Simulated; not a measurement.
# BCl3O, r2SCAN: a self-consistent calculation at fixed positions

Program: an electronic-structure code (development build), plane waves with its own PAW datasets. The system is an isolated atom, molecule or cluster in a periodic box.

## Input

Lengths are in Å, energies in eV and positions fractional. Keys for the starting density, mixing and convergence are left out.

```yaml
crystal:
  lattice:
    - [12.047223, 0.0, 0.0]
    - [0.0, 12.047223, 0.0]
    - [0.0, 0.0, 12.047223]
  atoms:
    - { symbol: B, position: [0.5, 0.5, 0.5] }
    - { symbol: Cl, position: [0.58506903, 0.58506903, 0.58506903] }
    - { symbol: Cl, position: [0.58506903, 0.41493097, 0.41493097] }
    - { symbol: Cl, position: [0.41493097, 0.58506903, 0.41493097] }
    - { symbol: O, position: [0.434637477, 0.434637477, 0.565362523] }
kpoints:
  mp_grid: { grid: [1, 1, 1], shift: [0.0, 0.0, 0.0] }
magnetization:
  spin_polarized: false
scf:
  occupations: { method: fermi_dirac, width: 0.0357 }
  lower_state_search: "off"
hamiltonian:
  pseudopotentials: { kind: paw }
  xc: r2scan
basis:
  ecutwfc: 500
```

## Result

- Free energy: -3974.5528 eV per cell, -794.9106 eV per atom (its zero depends on the PAW datasets)
- Energy extrapolated to zero smearing: -3974.4964 eV per cell
- Valence electrons: 30
- k-points at the start of the run: 1
- Spin: not polarised

Electrons near each atom are the smooth valence density's integral over a sphere (radii in Å: B 1.15, Cl 1.28, O 0.95). The spheres may overlap, only waves up to 11 Å⁻¹ are summed, and the values aren't ionic charges.

| Atom | Electrons |
|---|---|
| B 1 | 4.58 |
| Cl 2 | 6.27 |
| Cl 3 | 6.27 |
| Cl 4 | 6.27 |
| O 5 | 5.56 |

Long-wave Fourier components of the smooth valence density, as its integral over the cell times exp(-iG·r), in electrons:

| h k l | d, Å | Re | Im |
|---|---|---|---|
| 0 0 1 | 12.047 | -25.5 | -0.99 |
| 0 1 0 | 12.047 | -25.5 | 0.99 |
| 1 0 0 | 12.047 | -25.5 | 0.99 |
| 0 1 1 | 8.519 | 21.0 | 0.00 |
| 0 1 -1 | 8.519 | 22.4 | -1.30 |
| 1 0 1 | 8.519 | 21.0 | 0.00 |
| 1 0 -1 | 8.519 | 22.4 | -1.30 |
| 1 1 0 | 8.519 | 22.4 | -1.30 |
| 1 -1 0 | 8.519 | 21.0 | 0.00 |
| 1 1 1 | 6.955 | -18.0 | -2.38 |
| 1 1 -1 | 6.955 | -20.1 | 3.93 |
| 1 -1 1 | 6.955 | -18.0 | 2.38 |
| 1 -1 -1 | 6.955 | -18.0 | -2.38 |
| 0 0 2 | 6.024 | 14.6 | 0.99 |

This state isn't known to be the ground state.
